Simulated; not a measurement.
# Pb4Fe3O8Br, a composed functional: a self-consistent calculation at fixed positions

Program: an electronic-structure code (development build), plane waves with its own PAW datasets. The cell is a known structure type with other elements put in, at an estimated volume. It was generated, and needn't be a real material.

## Input

Lengths are in Å, energies in eV and positions fractional. Keys for the starting density, mixing and convergence are left out.

```yaml
crystal:
  lattice:
    - [3.901699, 0.0, 0.0]
    - [0.0, 3.901699, 0.0]
    - [0.0, 0.0, 15.238525]
  atoms:
    - { symbol: Pb, position: [0.0, 0.0, 0.0] }
    - { symbol: Pb, position: [0.0, 0.0, 0.237] }
    - { symbol: Pb, position: [0.0, 0.0, 0.501] }
    - { symbol: Pb, position: [0.0, 0.0, 0.745] }
    - { symbol: Fe, position: [0.5, 0.5, 0.363] }
    - { symbol: Fe, position: [0.5, 0.5, 0.619] }
    - { symbol: Fe, position: [0.5, 0.5, 0.87] }
    - { symbol: O, position: [0.5, 0.0, 0.339] }
    - { symbol: O, position: [0.0, 0.5, 0.339] }
    - { symbol: O, position: [0.5, 0.5, 0.478] }
    - { symbol: O, position: [0.5, 0.0, 0.607] }
    - { symbol: O, position: [0.0, 0.5, 0.607] }
    - { symbol: O, position: [0.5, 0.5, 0.747] }
    - { symbol: O, position: [0.5, 0.0, 0.915] }
    - { symbol: O, position: [0.0, 0.5, 0.915] }
    - { symbol: Br, position: [0.5, 0.5, 0.121] }
kpoints:
  mp_grid: { grid: [5, 5, 2], shift: [0.0, 0.0, 0.0] }
magnetization:
  spin_polarized: false
scf:
  occupations: { method: fermi_dirac }
  lower_state_search: "off"
hamiltonian:
  pseudopotentials: { kind: paw }
  xc: { exchange: rpbe, correlation: pbe }
basis:
  ecutwfc: 420
```

## Result

- Free energy: -68479.5785 eV per cell, -4279.9737 eV per atom (its zero depends on the PAW datasets)
- Energy extrapolated to zero smearing: -68479.2834 eV per cell
- Valence electrons: 159
- k-points at the start of the run: 12
- Spin: not polarised

Electrons near each atom are the smooth valence density's integral over a sphere (radii in Å: Pb 1.40, Fe 1.40, O 0.95, Br 1.40). The spheres may overlap, only waves up to 11 Å⁻¹ are summed, and the values aren't ionic charges.

| Atom | Electrons |
|---|---|
| Pb 1 | 11.98 |
| Pb 2 | 11.86 |
| Pb 3 | 11.81 |
| Pb 4 | 11.73 |
| Fe 5 | 16.49 |
| Fe 6 | 16.35 |
| Fe 7 | 15.94 |
| O 8 | 5.61 |
| O 9 | 5.61 |
| O 10 | 5.64 |
| O 11 | 5.64 |
| O 12 | 5.64 |
| O 13 | 5.63 |
| O 14 | 5.62 |
| O 15 | 5.62 |
| Br 16 | 6.13 |

Long-wave Fourier components of the smooth valence density, as its integral over the cell times exp(-iG·r), in electrons:

| h k l | d, Å | Re | Im |
|---|---|---|---|
| 0 0 1 | 15.239 | -16.8 | 14.2 |
| 0 0 2 | 7.619 | 1.43 | 16.3 |
| 0 0 3 | 5.080 | 15.3 | 20.3 |
| 0 1 0 | 3.902 | -15.4 | 0.00 |
| 1 0 0 | 3.902 | -15.4 | 0.00 |
| 0 0 4 | 3.810 | -16.9 | -4.61 |
| 0 1 1 | 3.780 | 11.5 | -9.84 |
| 0 1 -1 | 3.780 | 11.5 | 9.84 |
| 1 0 1 | 3.780 | 11.5 | -9.84 |
| 1 0 -1 | 3.780 | 11.5 | 9.84 |
| 0 1 2 | 3.473 | 1.89 | -11.6 |
| 0 1 -2 | 3.473 | 1.89 | 11.6 |
| 1 0 2 | 3.473 | 1.89 | -11.6 |
| 1 0 -2 | 3.473 | 1.89 | 11.6 |

This state isn't known to be the ground state.
